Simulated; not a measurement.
# Tl2YIO4, r2SCAN: a self-consistent calculation at fixed positions

Program: an electronic-structure code (development build), plane waves with its own PAW datasets. The cell is a known structure type with other elements put in, at an estimated volume. It was generated, and needn't be a real material.

## Input

Lengths are in Å, energies in eV and positions fractional. Keys for the starting density, mixing and convergence are left out.

```yaml
crystal:
  lattice:
    - [3.811225, 0.0, 0.0]
    - [0.0, 3.811225, 0.0]
    - [0.0, 0.0, 9.340078]
  atoms:
    - { symbol: Tl, position: [0.5, 0.5, 0.7414] }
    - { symbol: Tl, position: [0.5, 0.5, 0.2586] }
    - { symbol: "Y", position: [0.0, 0.0, 0.0] }
    - { symbol: I, position: [0.0, 0.0, 0.5] }
    - { symbol: O, position: [0.5, 0.0, 0.858] }
    - { symbol: O, position: [0.0, 0.5, 0.858] }
    - { symbol: O, position: [0.5, 0.0, 0.142] }
    - { symbol: O, position: [0.0, 0.5, 0.142] }
kpoints:
  mp_grid: { grid: [5, 5, 2], shift: [0.5, 0.5, 0.0] }
magnetization:
  spin_polarized: false
scf:
  occupations: { method: fermi_dirac }
  lower_state_search: "off"
hamiltonian:
  pseudopotentials: { kind: paw }
  xc: r2scan
basis:
  ecutwfc: 500
```

## Result

- Free energy: -36580.1627 eV per cell, -4572.5203 eV per atom (its zero depends on the PAW datasets)
- Energy extrapolated to zero smearing: -36580.1389 eV per cell
- Valence electrons: 78
- k-points at the start of the run: 12
- Spin: not polarised

Electrons near each atom are the smooth valence density's integral over a sphere (radii in Å: Tl 1.40, Y 1.40, I 1.40, O 0.95). The spheres may overlap, only waves up to 11 Å⁻¹ are summed, and the values aren't ionic charges.

| Atom | Electrons |
|---|---|
| Tl 1 | 11.28 |
| Tl 2 | 11.28 |
| Y 3 | 9.02 |
| I 4 | 15.09 |
| O 5 | 5.71 |
| O 6 | 5.71 |
| O 7 | 5.71 |
| O 8 | 5.71 |

Long-wave Fourier components of the smooth valence density, as its integral over the cell times exp(-iG·r), in electrons:

| h k l | d, Å | Re | Im |
|---|---|---|---|
| 0 0 1 | 9.340 | 7.49 | 0.00 |
| 0 0 2 | 4.670 | -2.73 | 0.00 |
| 0 1 0 | 3.811 | 1.90 | 0.00 |
| 1 0 0 | 3.811 | 1.90 | 0.00 |
| 0 1 1 | 3.529 | -4.31 | 0.00 |
| 0 1 -1 | 3.529 | -4.31 | 0.00 |
| 1 0 1 | 3.529 | -4.31 | 0.00 |
| 1 0 -1 | 3.529 | -4.31 | 0.00 |
| 0 0 3 | 3.113 | -19.3 | 0.00 |
| 0 1 2 | 2.953 | 28.7 | 0.00 |
| 0 1 -2 | 2.953 | 28.7 | 0.00 |
| 1 0 2 | 2.953 | 28.7 | 0.00 |
| 1 0 -2 | 2.953 | 28.7 | 0.00 |
| 1 1 0 | 2.695 | 9.14 | 0.00 |

This state isn't known to be the ground state.
